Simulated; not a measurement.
# B4Ta4Ir4, a composed functional: a self-consistent calculation at fixed positions

Program: an electronic-structure code (development build), plane waves with its own PAW datasets. The cell is a known structure type with other elements put in, at an estimated volume. It was generated, and needn't be a real material.

## Input

Lengths are in Å, energies in eV and positions fractional. Keys for the starting density, mixing and convergence are left out.

```yaml
crystal:
  lattice:
    - [6.014042, 0.0, 0.0]
    - [0.0, 3.569067, 0.0]
    - [0.0, 0.0, 6.849736]
  atoms:
    - { symbol: B, position: [0.7327, 0.25, 0.3772] }
    - { symbol: B, position: [0.7673, 0.75, 0.8772] }
    - { symbol: B, position: [0.2327, 0.25, 0.1228] }
    - { symbol: B, position: [0.2673, 0.75, 0.6228] }
    - { symbol: Ta, position: [0.97618, 0.25, 0.6721] }
    - { symbol: Ta, position: [0.52382, 0.75, 0.1721] }
    - { symbol: Ta, position: [0.47618, 0.25, 0.8279] }
    - { symbol: Ta, position: [0.02382, 0.75, 0.3279] }
    - { symbol: Ir, position: [0.35459, 0.25, 0.43558] }
    - { symbol: Ir, position: [0.14541, 0.75, 0.93558] }
    - { symbol: Ir, position: [0.85459, 0.25, 0.06442] }
    - { symbol: Ir, position: [0.64541, 0.75, 0.56442] }
kpoints:
  mp_grid: { grid: [3, 5, 3], shift: [0.5, 0.0, 0.5] }
magnetization:
  spin_polarized: false
scf:
  occupations: { method: cold, width: 0.0166 }
  lower_state_search: "off"
hamiltonian:
  pseudopotentials: { kind: paw }
  xc: { exchange: rpbe, correlation: lyp }
basis:
  ecutwfc: 420
```

## Result

- Free energy: -88100.2923 eV per cell, -7341.6910 eV per atom (its zero depends on the PAW datasets)
- Energy extrapolated to zero smearing: -88100.2921 eV per cell
- Valence electrons: 132
- k-points at the start of the run: 12
- Spin: not polarised

Electrons near each atom are the smooth valence density's integral over a sphere (radii in Å: B 1.15, Ta 1.40, Ir 1.40). The spheres may overlap, only waves up to 11 Å⁻¹ are summed, and the values aren't ionic charges.

| Atom | Electrons |
|---|---|
| B 1 | 3.09 |
| B 2 | 3.09 |
| B 3 | 3.09 |
| B 4 | 3.09 |
| Ta 5 | 11.41 |
| Ta 6 | 11.41 |
| Ta 7 | 11.41 |
| Ta 8 | 11.41 |
| Ir 9 | 16.56 |
| Ir 10 | 16.56 |
| Ir 11 | 16.56 |
| Ir 12 | 16.56 |

Long-wave Fourier components of the smooth valence density, as its integral over the cell times exp(-iG·r), in electrons:

| h k l | d, Å | Re | Im |
|---|---|---|---|
| 1 0 1 | 4.519 | 13.0 | 0.00 |
| 1 0 -1 | 4.519 | 13.0 | 0.00 |
| 0 0 2 | 3.425 | 14.2 | 0.00 |
| 0 1 1 | 3.165 | 3.89 | 0.00 |
| 0 1 -1 | 3.165 | -3.89 | 0.00 |
| 2 0 0 | 3.007 | 9.39 | 0.00 |
| 1 0 2 | 2.976 | 20.4 | 0.00 |
| 1 0 -2 | 2.976 | -20.4 | 0.00 |
| 1 1 1 | 2.801 | 21.8 | 0.00 |
| 1 1 -1 | 2.801 | 21.8 | 0.00 |
| 1 -1 1 | 2.801 | -21.8 | 0.00 |
| 1 -1 -1 | 2.801 | -21.8 | 0.00 |
| 2 0 1 | 2.753 | 7.06 | 0.00 |
| 2 0 -1 | 2.753 | -7.06 | 0.00 |

This state isn't known to be the ground state.
